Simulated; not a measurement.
# TbO8Ti5, r2SCAN: a self-consistent calculation at fixed positions

Program: an electronic-structure code (development build), plane waves with its own PAW datasets. The system is an isolated atom, molecule or cluster in a periodic box.

## Input

Lengths are in Å, energies in eV and positions fractional. Keys for the starting density, mixing and convergence are left out.

```yaml
crystal:
  lattice:
    - [12.5131, 0.0, 0.0]
    - [0.0, 12.203418, 0.0]
    - [0.0, 0.0, 13.27538]
  atoms:
    - { symbol: Tb, position: [0.458863602, 0.391473773, 0.29729718], spin: 6 }
    - { symbol: O, position: [0.409131301, 0.429616035, 0.465333642] }
    - { symbol: Ti, position: [0.371032321, 0.573436908, 0.450146641], spin: 1 }
    - { symbol: O, position: [0.471372102, 0.584667158, 0.34332835] }
    - { symbol: O, position: [0.440112669, 0.639091074, 0.547281521] }
    - { symbol: O, position: [0.299856049, 0.692534606, 0.391608339] }
    - { symbol: Ti, position: [0.599219194, 0.617848253, 0.282638153], spin: 1 }
    - { symbol: O, position: [0.632347712, 0.463124694, 0.289572007] }
    - { symbol: O, position: [0.670055892, 0.668408482, 0.381485726] }
    - { symbol: Ti, position: [0.470745697, 0.307465394, 0.521193978], spin: 1 }
    - { symbol: O, position: [0.551757988, 0.369289351, 0.622156366] }
    - { symbol: O, position: [0.567821228, 0.311075575, 0.413532828] }
    - { symbol: Ti, position: [0.622701668, 0.423573023, 0.717361847], spin: 1 }
    - { symbol: Ti, position: [0.700143951, 0.349373587, 0.351446137], spin: 1 }
kpoints:
  mp_grid: { grid: [1, 1, 1], shift: [0.0, 0.0, 0.0] }
magnetization:
  spin_polarized: true
scf:
  occupations: { method: fermi_dirac }
hamiltonian:
  pseudopotentials: { kind: paw }
  xc: r2scan
total_charge: 1
basis:
  ecutwfc: 500
```

## Result

- Free energy: -27023.9623 eV per cell, -1930.2830 eV per atom (its zero depends on the PAW datasets)
- Energy extrapolated to zero smearing: -27023.8271 eV per cell
- Valence electrons: 126
- k-points at the start of the run: 1
- Spin: collinear
- Total spin moment of the cell: about 11.0 μB

Electrons near each atom are the smooth valence density's integral over a sphere (radii in Å: Tb 1.40, O 0.95, Ti 1.40). The spheres may overlap, only waves up to 11 Å⁻¹ are summed, and the values aren't ionic charges. The spin moments are the program's own, from other spheres that don't overlap.

| Atom | Electrons | Spin moment, μB |
|---|---|---|
| Tb 1 | 16.84 | 5.45 |
| O 2 | 5.83 | -0.05 |
| Ti 3 | 12.38 | 0.09 |
| O 4 | 5.76 | -0.03 |
| O 5 | 5.56 | -0.18 |
| O 6 | 5.46 | -0.51 |
| Ti 7 | 12.01 | 0.10 |
| O 8 | 5.79 | -0.05 |
| O 9 | 5.60 | -0.02 |
| Ti 10 | 11.73 | 0.66 |
| O 11 | 5.85 | -0.10 |
| O 12 | 5.79 | -0.06 |
| Ti 13 | 11.35 | 0.96 |
| Ti 14 | 11.28 | 0.97 |

Long-wave Fourier components of the smooth valence density, as its integral over the cell times exp(-iG·r), in electrons:

| h k l | d, Å | Re | Im |
|---|---|---|---|
| 0 0 1 | 13.275 | -74.4 | -45.4 |
| 1 0 0 | 12.513 | -93.7 | 12.1 |
| 0 1 0 | 12.203 | -84.5 | -18.4 |
| 1 0 1 | 9.106 | 59.3 | 34.3 |
| 1 0 -1 | 9.106 | 51.3 | -27.2 |
| 0 1 1 | 8.984 | 50.6 | 39.9 |
| 0 1 -1 | 8.984 | 42.5 | -20.9 |
| 1 1 0 | 8.737 | 77.0 | 10.2 |
| 1 -1 0 | 8.737 | 50.7 | -26.5 |
| 1 1 1 | 7.298 | -47.7 | -36.4 |
| 1 1 -1 | 7.298 | -41.6 | 6.35 |
| 1 -1 1 | 7.298 | -24.0 | -15.7 |
| 1 -1 -1 | 7.298 | -26.5 | 30.5 |
| 0 0 2 | 6.638 | -9.55 | 41.0 |

This state isn't known to be the ground state.
